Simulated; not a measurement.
# CuSc, r2SCANh: a self-consistent calculation at fixed positions

Program: an electronic-structure code (development build), plane waves with its own PAW datasets. The cell is a known structure type with other elements put in, at an estimated volume. It was generated, and needn't be a real material.

## Input

Lengths are in Å, energies in eV and positions fractional. Keys for the starting density, mixing and convergence are left out.

```yaml
crystal:
  lattice:
    - [3.2305015, 0.0, 0.0]
    - [0.0, 3.2305015, 0.0]
    - [0.0, 0.0, 3.2305015]
  atoms:
    - { symbol: Cu, position: [0.5, 0.5, 0.5], spin: 1.0 }
    - { symbol: Sc, position: [0.0, 0.0, 0.0] }
kpoints:
  mp_grid: { grid: [6, 6, 6], shift: [0, 0, 0] }
magnetization:
  spin_polarized: true
scf:
  occupations: { method: fermi_dirac }
hamiltonian:
  pseudopotentials: { kind: paw }
  xc: r2scanh
basis:
  ecutwfc: 500
```

## Result

- Free energy: -8771.1036 eV per cell, -4385.5518 eV per atom (its zero depends on the PAW datasets)
- Energy extrapolated to zero smearing: -8771.0847 eV per cell
- Valence electrons: 30
- k-points at the start of the run: 20
- Spin: collinear, with every site's spin moment under 0.01 μB

Electrons near each atom are the smooth valence density's integral over a sphere (radii in Å: Cu 1.40, Sc 1.40). The spheres may overlap, only waves up to 11 Å⁻¹ are summed, and the values aren't ionic charges.

| Atom | Electrons |
|---|---|
| Cu 1 | 18.61 |
| Sc 2 | 9.51 |

Long-wave Fourier components of the smooth valence density, as its integral over the cell times exp(-iG·r), in electrons:

| h k l | d, Å | Re | Im |
|---|---|---|---|
| 0 0 1 | 3.231 | -8.47 | 0.00 |
| 0 1 0 | 3.231 | -8.47 | 0.00 |
| 1 0 0 | 3.231 | -8.47 | 0.00 |
| 0 1 1 | 2.284 | 17.3 | 0.00 |
| 0 1 -1 | 2.284 | 17.3 | 0.00 |
| 1 0 1 | 2.284 | 17.3 | 0.00 |
| 1 0 -1 | 2.284 | 17.3 | 0.00 |
| 1 1 0 | 2.284 | 17.3 | 0.00 |
| 1 -1 0 | 2.284 | 17.3 | 0.00 |
| 1 1 1 | 1.865 | -6.95 | 0.00 |
| 1 1 -1 | 1.865 | -6.95 | 0.00 |
| 1 -1 1 | 1.865 | -6.95 | 0.00 |
| 1 -1 -1 | 1.865 | -6.95 | 0.00 |
| 0 0 2 | 1.615 | 12.2 | 0.00 |

This state isn't known to be the ground state.
